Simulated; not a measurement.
# Co2Ag2S4, a composed functional: a self-consistent calculation at fixed positions

Program: an electronic-structure code (development build), plane waves with its own PAW datasets. The cell is a known structure type with other elements put in, at an estimated volume. It was generated, and needn't be a real material.

## Input

Lengths are in Å, energies in eV and positions fractional. Keys for the starting density, mixing and convergence are left out.

```yaml
crystal:
  lattice:
    - [0.0, 5.57620898, 0.0]
    - [5.57620898, 0.0, 0.0]
    - [2.78810399, 2.78810399, -5.31334103]
  atoms:
    - { symbol: Co, position: [0.5, 0.5, 0.0] }
    - { symbol: Co, position: [0.25, 0.75, 0.5] }
    - { symbol: Ag, position: [0.0, 0.0, 0.0] }
    - { symbol: Ag, position: [0.75, 0.25, 0.5] }
    - { symbol: S, position: [0.375, 0.3889, 0.75] }
    - { symbol: S, position: [0.6111, 0.125, 0.25] }
    - { symbol: S, position: [0.875, 0.8611, 0.75] }
    - { symbol: S, position: [0.1389, 0.625, 0.25] }
kpoints:
  mp_grid: { grid: [2, 2, 2], shift: [0, 0, 0] }
magnetization:
  spin_polarized: false
scf:
  occupations: { method: cold, width: 0.0223 }
hamiltonian:
  pseudopotentials: { kind: paw }
  xc: { preset: r2scan0, exx: 0.192 }
basis:
  ecutwfc: 500
```

## Result

The hybrid ran on the mesh above. Its free energy and density were then corrected to a 4×4×4 mesh, by adding the change that an r2SCAN run showed between the two meshes.

- Free energy: -29085.4341 eV per cell, -3635.6793 eV per atom (its zero depends on the PAW datasets)
- Valence electrons: 96
- k-points at the start of the run: 4
- Spin: not polarised

Electrons near each atom are the smooth valence density's integral over a sphere (radii in Å: Co 1.39, Ag 1.40, S 1.32). The spheres may overlap, only waves up to 11 Å⁻¹ are summed, and the values aren't ionic charges.

| Atom | Electrons |
|---|---|
| Co 1 | 16.46 |
| Co 2 | 16.46 |
| Ag 3 | 18.25 |
| Ag 4 | 18.25 |
| S 5 | 5.36 |
| S 6 | 5.36 |
| S 7 | 5.36 |
| S 8 | 5.36 |

Long-wave Fourier components of the smooth valence density, as its integral over the cell times exp(-iG·r), in electrons:

| h k l | d, Å | Re | Im |
|---|---|---|---|
| 0 1 0 | 4.938 | 0.61 | -0.61 |
| 0 1 1 | 4.938 | 0.61 | 0.61 |
| 1 0 0 | 4.938 | 0.61 | 0.61 |
| 1 0 1 | 4.938 | 0.61 | -0.61 |
| 1 1 2 | 3.166 | 51.9 | -11.2 |
| 1 1 0 | 3.166 | 51.9 | 11.2 |
| 1 -1 1 | 3.166 | 51.9 | 11.2 |
| 1 -1 -1 | 3.166 | 51.9 | -11.2 |
| 0 1 2 | 2.990 | 0.48 | -0.48 |
| 0 1 -1 | 2.990 | 0.48 | 0.48 |
| 1 0 2 | 2.990 | 0.48 | 0.48 |
| 1 0 -1 | 2.990 | 0.48 | -0.48 |
| 0 2 1 | 2.788 | 39.2 | 0.00 |
| 2 0 1 | 2.788 | 39.2 | 0.00 |

This state isn't known to be the ground state.
